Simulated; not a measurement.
# Li2ISbS4, r2SCAN: a self-consistent calculation at fixed positions

Program: an electronic-structure code (development build), plane waves with its own PAW datasets. The cell is a known structure type with other elements put in, then strained and with its atoms displaced. It was generated, and needn't be a real material.

## Input

Lengths are in Å, energies in eV and positions fractional. Keys for the starting density, mixing and convergence are left out.

```yaml
crystal:
  lattice:
    - [-3.418402, 3.37891, 4.124305]
    - [3.409952, -3.255358, 4.014007]
    - [3.36901, 3.205966, -4.021067]
  atoms:
    - { symbol: Li, position: [0.772968, 0.294981, 0.50542] }
    - { symbol: Li, position: [0.261791, 0.760975, 0.525161] }
    - { symbol: I, position: [0.51824, 0.497105, 0.019371] }
    - { symbol: Sb, position: [0.007035, 0.000221, 0.981891] }
    - { symbol: S, position: [0.337845, 0.322035, 0.363853] }
    - { symbol: S, position: [0.651749, 0.063515, 0.015706] }
    - { symbol: S, position: [0.936114, 0.951402, 0.594548] }
    - { symbol: S, position: [0.045118, 0.663641, 0.02477] }
kpoints:
  mp_grid: { grid: [4, 4, 4], shift: [0.5, 0.5, 0.0] }
magnetization:
  spin_polarized: false
scf:
  occupations: { method: fermi_dirac }
  lower_state_search: "off"
hamiltonian:
  pseudopotentials: { kind: paw }
  xc: r2scan
basis:
  ecutwfc: 500
```

## Result

- Free energy: -18062.6724 eV per cell, -2257.8340 eV per atom (its zero depends on the PAW datasets)
- Energy extrapolated to zero smearing: -18062.6153 eV per cell
- Valence electrons: 62
- k-points at the start of the run: 32
- Spin: not polarised

Electrons near each atom are the smooth valence density's integral over a sphere (radii in Å: Li 1.40, I 1.40, Sb 1.40, S 1.32). The spheres may overlap, only waves up to 11 Å⁻¹ are summed, and the values aren't ionic charges.

| Atom | Electrons |
|---|---|
| Li 1 | 2.64 |
| Li 2 | 2.58 |
| I 3 | 14.95 |
| Sb 4 | 13.81 |
| S 5 | 5.54 |
| S 6 | 5.29 |
| S 7 | 5.57 |
| S 8 | 5.42 |

Long-wave Fourier components of the smooth valence density, as its integral over the cell times exp(-iG·r), in electrons:

| h k l | d, Å | Re | Im |
|---|---|---|---|
| 1 0 -1 | 5.212 | 1.09 | -2.23 |
| 0 1 0 | 5.203 | 1.84 | -0.81 |
| 1 0 0 | 5.196 | 1.87 | 1.33 |
| 0 1 -1 | 5.042 | 1.83 | -3.52 |
| 1 -1 0 | 4.757 | 22.2 | -3.27 |
| 0 0 1 | 4.688 | 22.4 | -1.84 |
| 1 1 -1 | 4.068 | 14.1 | -0.84 |
| 1 -1 -1 | 3.389 | 15.3 | -1.54 |
| 1 -1 1 | 3.291 | 13.8 | -2.64 |
| 2 0 -1 | 3.128 | 23.3 | -12.7 |
| 1 1 0 | 3.104 | 22.1 | 7.15 |
| 0 2 -1 | 3.056 | 22.2 | -9.97 |
| 1 1 -2 | 3.041 | 21.2 | 7.24 |
| 2 -1 -1 | 2.855 | -1.48 | -6.38 |

This state isn't known to be the ground state.
